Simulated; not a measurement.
# Ru4Zn12S, a composed functional: a self-consistent calculation at fixed positions

Program: an electronic-structure code (development build), plane waves with its own PAW datasets. The cell is a crystal's, with a point defect. It was generated, and needn't be a real material.

## Input

Lengths are in Å, energies in eV and positions fractional. Keys for the starting density, mixing and convergence are left out.

```yaml
crystal:
  lattice:
    - [0.006709, 7.809492, 0.007563]
    - [3.911553, 0.003355, 0.001896]
    - [1.953542, 1.946249, -8.041046]
  atoms:
    - { symbol: Ru, position: [0.0475, 0.121609, 0.765998] }
    - { symbol: Ru, position: [0.56067, 0.119319, 0.765755] }
    - { symbol: Ru, position: [0.43485, 0.886811, 0.229754] }
    - { symbol: Ru, position: [0.947535, 0.87523, 0.22885] }
    - { symbol: Zn, position: [0.24716, 0.00995, 0.99808] }
    - { symbol: Zn, position: [0.760439, 0.994221, 0.989718] }
    - { symbol: Zn, position: [0.005314, 0.524892, 0.999694] }
    - { symbol: Zn, position: [0.494535, 0.49578, 0.00097] }
    - { symbol: Zn, position: [0.363717, 0.260874, 0.499495] }
    - { symbol: Zn, position: [0.873558, 0.237129, 0.500668] }
    - { symbol: Zn, position: [0.125177, 0.75368, 0.501837] }
    - { symbol: Zn, position: [0.635908, 0.735695, 0.499089] }
    - { symbol: Zn, position: [0.3149, 0.6468, 0.743828] }
    - { symbol: Zn, position: [0.813301, 0.609237, 0.736476] }
    - { symbol: Zn, position: [0.173831, 0.381672, 0.25097] }
    - { symbol: Zn, position: [0.685748, 0.373882, 0.264688] }
    - { symbol: S, position: [0.764455, 0.518941, 0.963943] }
kpoints:
  mp_grid: { grid: [3, 5, 3], shift: [0.5, 0.5, 0.5] }
magnetization:
  spin_polarized: false
scf:
  occupations: { method: fermi_dirac }
  lower_state_search: "off"
hamiltonian:
  pseudopotentials: { kind: paw }
  xc: { exchange: r2scan, correlation: pbe }
basis:
  ecutwfc: 500
```

## Result

- Free energy: -64360.4575 eV per cell, -3785.9093 eV per atom (its zero depends on the PAW datasets)
- Energy extrapolated to zero smearing: -64360.3354 eV per cell
- Valence electrons: 214
- k-points at the start of the run: 23
- Spin: not polarised

Electrons near each atom are the smooth valence density's integral over a sphere (radii in Å: Ru 1.40, Zn 1.40, S 1.32). The spheres may overlap, only waves up to 11 Å⁻¹ are summed, and the values aren't ionic charges.

| Atom | Electrons |
|---|---|
| Ru 1 | 15.05 |
| Ru 2 | 15.02 |
| Ru 3 | 14.94 |
| Ru 4 | 15.05 |
| Zn 5 | 11.37 |
| Zn 6 | 12.46 |
| Zn 7 | 11.96 |
| Zn 8 | 11.75 |
| Zn 9 | 11.18 |
| Zn 10 | 11.28 |
| Zn 11 | 11.22 |
| Zn 12 | 11.23 |
| Zn 13 | 11.22 |
| Zn 14 | 12.19 |
| Zn 15 | 11.30 |
| Zn 16 | 11.34 |
| S 17 | 7.06 |

Long-wave Fourier components of the smooth valence density, as its integral over the cell times exp(-iG·r), in electrons:

| h k l | d, Å | Re | Im |
|---|---|---|---|
| 0 0 1 | 8.044 | 9.39 | 2.18 |
| 1 0 0 | 7.593 | 3.95 | 4.86 |
| 1 0 1 | 6.307 | -2.78 | 2.08 |
| 1 0 -1 | 4.971 | 3.77 | 2.59 |
| 0 0 2 | 4.022 | -4.53 | 0.98 |
| 1 0 2 | 3.958 | -3.01 | 1.44 |
| 0 1 0 | 3.802 | 3.35 | 1.64 |
| 0 1 1 | 3.800 | 7.33 | 2.21 |
| 2 0 0 | 3.796 | 3.86 | 1.65 |
| 2 0 1 | 3.793 | 6.66 | 0.29 |
| 1 1 1 | 3.479 | -0.09 | 0.96 |
| 1 -1 0 | 3.474 | 0.21 | -5.25 |
| 1 1 0 | 3.329 | 1.59 | -2.49 |
| 1 -1 -1 | 3.323 | 0.64 | -2.46 |

This state isn't known to be the ground state.
